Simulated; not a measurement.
# Si4O2N4, PBE: a self-consistent calculation at fixed positions

Program: an electronic-structure code (development build), plane waves with its own PAW datasets. The cell is strained, with displaced atoms. It was generated, and needn't be a real material.

## Input

Lengths are in Å, energies in eV and positions fractional. Keys for the starting density, mixing and convergence are left out.

```yaml
crystal:
  lattice:
    - [4.305478, 2.652601, -0.023913]
    - [4.304133, -2.650417, -0.011512]
    - [0.019245, 0.010934, -4.741083]
  atoms:
    - { symbol: Si, position: [0.344789, 0.005763, 0.710558] }
    - { symbol: Si, position: [0.665917, 0.955109, 0.226528] }
    - { symbol: Si, position: [0.994097, 0.66144, 0.740914] }
    - { symbol: Si, position: [0.027848, 0.341523, 0.227568] }
    - { symbol: O, position: [0.222919, 0.784108, 0.75093] }
    - { symbol: O, position: [0.793799, 0.237652, 0.274892] }
    - { symbol: "N", position: [0.347164, 0.093059, 0.38421] }
    - { symbol: "N", position: [0.669669, 0.921524, 0.893043] }
    - { symbol: "N", position: [0.900166, 0.642777, 0.384896] }
    - { symbol: "N", position: [0.098019, 0.346874, 0.859408] }
kpoints:
  mp_grid: { grid: [4, 4, 4], shift: [0.0, 0.0, 0.5] }
magnetization:
  spin_polarized: false
scf:
  occupations: { method: gaussian, width: 0.0397 }
  lower_state_search: "off"
hamiltonian:
  pseudopotentials: { kind: paw }
  xc: pbe
basis:
  ecutwfc: 420
```

## Result

- Free energy: -5221.8034 eV per cell, -522.1803 eV per atom (its zero depends on the PAW datasets)
- Energy extrapolated to zero smearing: -5221.8034 eV per cell
- Valence electrons: 48
- k-points at the start of the run: 32
- Spin: not polarised

Electrons near each atom are the smooth valence density's integral over a sphere (radii in Å: Si 1.40, O 0.95, N 1.02). The spheres may overlap, only waves up to 11 Å⁻¹ are summed, and the values aren't ionic charges.

| Atom | Electrons |
|---|---|
| Si 1 | 6.97 |
| Si 2 | 6.47 |
| Si 3 | 7.11 |
| Si 4 | 7.28 |
| O 5 | 6.13 |
| O 6 | 5.97 |
| N 7 | 5.58 |
| N 8 | 5.48 |
| N 9 | 5.55 |
| N 10 | 5.49 |

Long-wave Fourier components of the smooth valence density, as its integral over the cell times exp(-iG·r), in electrons:

| h k l | d, Å | Re | Im |
|---|---|---|---|
| 0 0 1 | 4.741 | -1.22 | 0.30 |
| 1 0 0 | 4.516 | 6.76 | 0.04 |
| 0 1 0 | 4.514 | 5.56 | -0.22 |
| 1 1 0 | 4.305 | -10.3 | -0.91 |
| 1 0 1 | 3.284 | 9.82 | 1.71 |
| 0 1 1 | 3.270 | -8.63 | -0.09 |
| 0 1 -1 | 3.269 | 9.44 | -1.13 |
| 1 0 -1 | 3.257 | -10.1 | 1.36 |
| 1 1 1 | 3.200 | -1.51 | 1.86 |
| 1 1 -1 | 3.174 | 1.27 | 0.94 |
| 1 -1 0 | 2.651 | -9.19 | -0.09 |
| 2 1 0 | 2.524 | -3.97 | -0.69 |
| 1 2 0 | 2.523 | -4.65 | 0.72 |
| 0 0 2 | 2.370 | -8.21 | 12.2 |

This state isn't known to be the ground state.
